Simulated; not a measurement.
# Be2O6B2, PBE: a self-consistent calculation at fixed positions

Program: an electronic-structure code (development build), plane waves with its own PAW datasets. The cell is a known structure type with other elements put in, then strained and with its atoms displaced. It was generated, and needn't be a real material.

## Input

Lengths are in Å, energies in eV and positions fractional. Keys for the starting density, mixing and convergence are left out.

```yaml
crystal:
  lattice:
    - [2.081436, 3.817401, 0.054412]
    - [-2.254964, 3.917587, 0.078368]
    - [0.032994, -2.498813, 4.502843]
  atoms:
    - { symbol: Be, position: [0.072991, 0.950235, 0.000781] }
    - { symbol: Be, position: [0.526238, 0.479016, 0.509186] }
    - { symbol: O, position: [0.948338, 0.244797, 0.729248] }
    - { symbol: O, position: [0.548446, 0.962629, 0.770089] }
    - { symbol: O, position: [0.260658, 0.534262, 0.724587] }
    - { symbol: O, position: [0.055951, 0.773751, 0.272183] }
    - { symbol: O, position: [0.456655, 0.03192, 0.232505] }
    - { symbol: O, position: [0.814559, 0.423886, 0.232444] }
    - { symbol: B, position: [0.246839, 0.238913, 0.730787] }
    - { symbol: B, position: [0.774871, 0.71321, 0.230956] }
kpoints:
  mp_grid: { grid: [5, 5, 4], shift: [0.0, 0.5, 0.5] }
magnetization:
  spin_polarized: false
scf:
  occupations: { method: fermi_dirac }
  lower_state_search: "off"
hamiltonian:
  pseudopotentials: { kind: paw }
  xc: pbe
basis:
  ecutwfc: 420
```

## Result

- Free energy: -3903.1825 eV per cell, -390.3182 eV per atom (its zero depends on the PAW datasets)
- Energy extrapolated to zero smearing: -3903.0777 eV per cell
- Valence electrons: 46
- k-points at the start of the run: 50
- Spin: not polarised

Electrons near each atom are the smooth valence density's integral over a sphere (radii in Å: Be 1.31, O 0.95, B 1.15). The spheres may overlap, only waves up to 11 Å⁻¹ are summed, and the values aren't ionic charges.

| Atom | Electrons |
|---|---|
| Be 1 | 2.58 |
| Be 2 | 2.49 |
| O 3 | 5.94 |
| O 4 | 5.88 |
| O 5 | 5.85 |
| O 6 | 5.88 |
| O 7 | 5.82 |
| O 8 | 5.94 |
| B 9 | 6.31 |
| B 10 | 6.38 |

Long-wave Fourier components of the smooth valence density, as its integral over the cell times exp(-iG·r), in electrons:

| h k l | d, Å | Re | Im |
|---|---|---|---|
| 0 0 1 | 4.545 | -0.43 | 0.04 |
| 0 1 0 | 3.734 | 1.04 | -1.04 |
| 1 1 -1 | 3.683 | -0.53 | -1.82 |
| 1 0 0 | 3.586 | 1.71 | -0.56 |
| 1 1 0 | 3.411 | -5.52 | -0.84 |
| 0 1 -1 | 3.319 | -4.59 | 0.76 |
| 1 0 -1 | 3.247 | -6.79 | 3.55 |
| 0 1 1 | 2.587 | 6.95 | -0.57 |
| 1 0 1 | 2.520 | 3.21 | -0.77 |
| 1 1 -2 | 2.513 | 7.14 | 0.67 |
| 0 0 2 | 2.272 | -21.9 | -2.19 |
| 1 1 1 | 2.265 | -2.36 | -0.68 |
| 1 2 -1 | 2.259 | -8.83 | 1.26 |
| 0 1 -2 | 2.200 | 1.51 | -1.14 |

This state isn't known to be the ground state.
